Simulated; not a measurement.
# Cd2Er, PBE: a self-consistent calculation at fixed positions

Program: an electronic-structure code (development build), plane waves with its own PAW datasets. The cell is a known structure type with other elements put in, then strained and with its atoms displaced. It was generated, and needn't be a real material.

## Input

Lengths are in Å, energies in eV and positions fractional. Keys for the starting density, mixing and convergence are left out.

```yaml
crystal:
  lattice:
    - [4.939954, 0.03816, -0.000854]
    - [-2.436929, 3.994472, 0.055949]
    - [-0.000628, 0.047179, 3.33222]
  atoms:
    - { symbol: Cd, position: [0.362115, 0.668135, 0.47601] }
    - { symbol: Cd, position: [0.658822, 0.34306, 0.605015] }
    - { symbol: Er, position: [0.965197, 0.993925, 0.995698] }
kpoints:
  mp_grid: { grid: [4, 5, 5], shift: [0.5, 0.0, 0.0] }
magnetization:
  spin_polarized: false
scf:
  occupations: { method: fermi_dirac }
  lower_state_search: "off"
hamiltonian:
  pseudopotentials: { kind: paw }
  xc: pbe
basis:
  ecutwfc: 420
```

## Result

- Free energy: -28595.4766 eV per cell, -9531.8255 eV per atom (its zero depends on the PAW datasets)
- Energy extrapolated to zero smearing: -28595.2026 eV per cell
- Valence electrons: 62
- k-points at the start of the run: 50
- Spin: not polarised

Electrons near each atom are the smooth valence density's integral over a sphere (radii in Å: Cd 1.40, Er 1.40). The spheres may overlap, only waves up to 11 Å⁻¹ are summed, and the values aren't ionic charges.

| Atom | Electrons |
|---|---|
| Cd 1 | 18.94 |
| Cd 2 | 18.95 |
| Er 3 | 20.08 |

Long-wave Fourier components of the smooth valence density, as the integral over the cell of the density times exp(-iG·r), in electrons:

| h k l | d, Å | Re | Im |
|---|---|---|---|
| 1 0 0 | 4.237 | -2.24 | 5.07 |
| 1 -1 0 | 4.177 | 5.02 | 3.49 |
| 0 1 0 | 4.012 | 0.49 | 1.24 |
| 0 0 1 | 3.331 | -10.1 | 7.10 |
| 1 0 1 | 2.637 | 18.3 | 1.45 |
| 1 -1 -1 | 2.624 | 12.6 | 1.88 |
| 1 0 -1 | 2.601 | 33.4 | 6.39 |
| 0 1 1 | 2.599 | 32.0 | -4.77 |
| 1 -1 1 | 2.585 | 29.1 | -2.10 |
| 0 1 -1 | 2.528 | 16.2 | 0.87 |
| 2 -1 0 | 2.470 | 33.7 | 2.77 |
| 1 1 0 | 2.368 | 33.6 | 0.88 |
| 1 -2 0 | 2.336 | 33.4 | 1.81 |
| 2 0 0 | 2.118 | 4.33 | 5.40 |

This state isn't known to be the ground state. Spin polarisation was switched off, and a magnetic state may lie much lower.
